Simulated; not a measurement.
# Se2CrPd, a composed functional: a self-consistent calculation at fixed positions

Program: an electronic-structure code (development build), plane waves with its own PAW datasets. The cell is a known structure type with other elements put in, then strained and with its atoms displaced. It was generated, and needn't be a real material.

## Input

Lengths are in Å, energies in eV and positions fractional. Keys for the starting density, mixing and convergence are left out.

```yaml
crystal:
  lattice:
    - [3.585919, -0.015321, 0.022197]
    - [-1.806228, 3.12098, 0.01163]
    - [-1.75826, 1.09169, 6.298819]
  atoms:
    - { symbol: Se, position: [0.975175, 0.971536, 0.994724] }
    - { symbol: Se, position: [0.110106, 0.83848, 0.386481] }
    - { symbol: Cr, position: [0.756849, 0.27698, 0.212832] }
    - { symbol: Pd, position: [0.288658, 0.743489, 0.787861] }
kpoints:
  mp_grid: { grid: [6, 6, 3], shift: [0.5, 0.0, 0.0] }
magnetization:
  spin_polarized: false
scf:
  occupations: { method: fermi_dirac }
  lower_state_search: "off"
hamiltonian:
  pseudopotentials: { kind: paw }
  xc: { exchange: pbe, correlation: pbe }
basis:
  ecutwfc: 420
```

## Result

- Free energy: -21287.7087 eV per cell, -5321.9272 eV per atom (its zero depends on the PAW datasets)
- Energy extrapolated to zero smearing: -21287.6476 eV per cell
- Valence electrons: 64
- k-points at the start of the run: 54
- Spin: not polarised

Electrons near each atom are the smooth valence density's integral over a sphere (radii in Å: Se 1.40, Cr 1.40, Pd 1.40). The spheres may overlap, only waves up to 11 Å⁻¹ are summed, and the values aren't ionic charges.

| Atom | Electrons |
|---|---|
| Se 1 | 15.58 |
| Se 2 | 15.46 |
| Cr 3 | 13.87 |
| Pd 4 | 17.44 |

Long-wave Fourier components of the smooth valence density, as its integral over the cell times exp(-iG·r), in electrons:

| h k l | d, Å | Re | Im |
|---|---|---|---|
| 0 0 1 | 6.301 | 10.2 | -5.49 |
| 0 0 2 | 3.151 | -6.67 | 13.0 |
| 1 -1 -1 | 3.076 | 18.8 | 8.98 |
| 0 1 0 | 3.064 | 14.5 | 13.7 |
| 1 0 0 | 3.064 | 16.9 | -7.23 |
| 0 1 1 | 2.970 | -8.48 | -6.66 |
| 1 -1 0 | 2.965 | -11.1 | -8.85 |
| 1 0 -1 | 2.926 | -11.5 | 14.5 |
| 1 0 1 | 2.611 | 17.3 | -1.62 |
| 1 -1 -2 | 2.599 | 18.0 | -1.75 |
| 0 1 -1 | 2.582 | 17.9 | -1.95 |
| 0 1 2 | 2.421 | -4.47 | 7.18 |
| 1 -1 1 | 2.410 | -3.38 | 7.04 |
| 1 0 -2 | 2.374 | -1.69 | -4.71 |

This state isn't known to be the ground state.
